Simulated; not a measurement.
# O4SmSeBi2, PBE: a self-consistent calculation at fixed positions

Program: an electronic-structure code (development build), plane waves with its own PAW datasets. The cell is a known structure type with other elements put in, then strained and with its atoms displaced. It was generated, and needn't be a real material.

## Input

Lengths are in Å, energies in eV and positions fractional. Keys for the starting density, mixing and convergence are left out.

```yaml
crystal:
  lattice:
    - [3.974802, 0.03698, -0.011486]
    - [0.03698, 3.932839, -0.035102]
    - [-0.026445, -0.08082, 8.913021]
  atoms:
    - { symbol: O, position: [0.497926, 0.996544, 0.838359] }
    - { symbol: O, position: [0.015975, 0.506872, 0.841318] }
    - { symbol: O, position: [0.50202, 0.996522, 0.157117] }
    - { symbol: O, position: [0.997583, 0.506208, 0.161417] }
    - { symbol: Sm, position: [0.001868, 0.013314, 0.00569] }
    - { symbol: Se, position: [0.006394, 0.002713, 0.497159] }
    - { symbol: Bi, position: [0.493005, 0.499745, 0.720222] }
    - { symbol: Bi, position: [0.509283, 0.489239, 0.283072] }
kpoints:
  mp_grid: { grid: [5, 5, 2], shift: [0.0, 0.0, 0.0] }
magnetization:
  spin_polarized: false
scf:
  occupations: { method: fermi_dirac }
  lower_state_search: "off"
hamiltonian:
  pseudopotentials: { kind: paw }
  xc: pbe
basis:
  ecutwfc: 420
```

## Result

- Free energy: -40775.5587 eV per cell, -5096.9448 eV per atom (its zero depends on the PAW datasets)
- Energy extrapolated to zero smearing: -40775.1945 eV per cell
- Valence electrons: 86
- k-points at the start of the run: 26
- Spin: not polarised

Electrons near each atom are the smooth valence density's integral over a sphere (radii in Å: O 0.95, Sm 1.40, Se 1.40, Bi 1.40). The spheres may overlap, only waves up to 11 Å⁻¹ are summed, and the values aren't ionic charges.

| Atom | Electrons |
|---|---|
| O 1 | 5.66 |
| O 2 | 5.65 |
| O 3 | 5.66 |
| O 4 | 5.66 |
| Sm 5 | 13.66 |
| Se 6 | 14.83 |
| Bi 7 | 12.71 |
| Bi 8 | 12.68 |

Long-wave Fourier components of the smooth valence density, as its integral over the cell times exp(-iG·r), in electrons:

| h k l | d, Å | Re | Im |
|---|---|---|---|
| 0 0 1 | 8.912 | 6.50 | -0.69 |
| 0 0 2 | 4.456 | -3.96 | 0.01 |
| 1 0 0 | 3.974 | 3.72 | -0.94 |
| 0 1 0 | 3.932 | 3.73 | -1.15 |
| 1 0 -1 | 3.637 | 0.20 | 0.87 |
| 1 0 1 | 3.622 | 3.17 | -0.67 |
| 0 1 -1 | 3.621 | 2.36 | 0.35 |
| 0 1 1 | 3.574 | 1.04 | -0.67 |
| 0 1 -2 | 2.975 | 33.5 | 0.02 |
| 1 0 -2 | 2.974 | 33.2 | -0.12 |
| 0 0 3 | 2.971 | -11.3 | -1.92 |
| 1 0 2 | 2.958 | 33.7 | -0.83 |
| 0 1 2 | 2.922 | 33.2 | -1.30 |
| 1 1 0 | 2.821 | 15.8 | -0.44 |

This state isn't known to be the ground state.
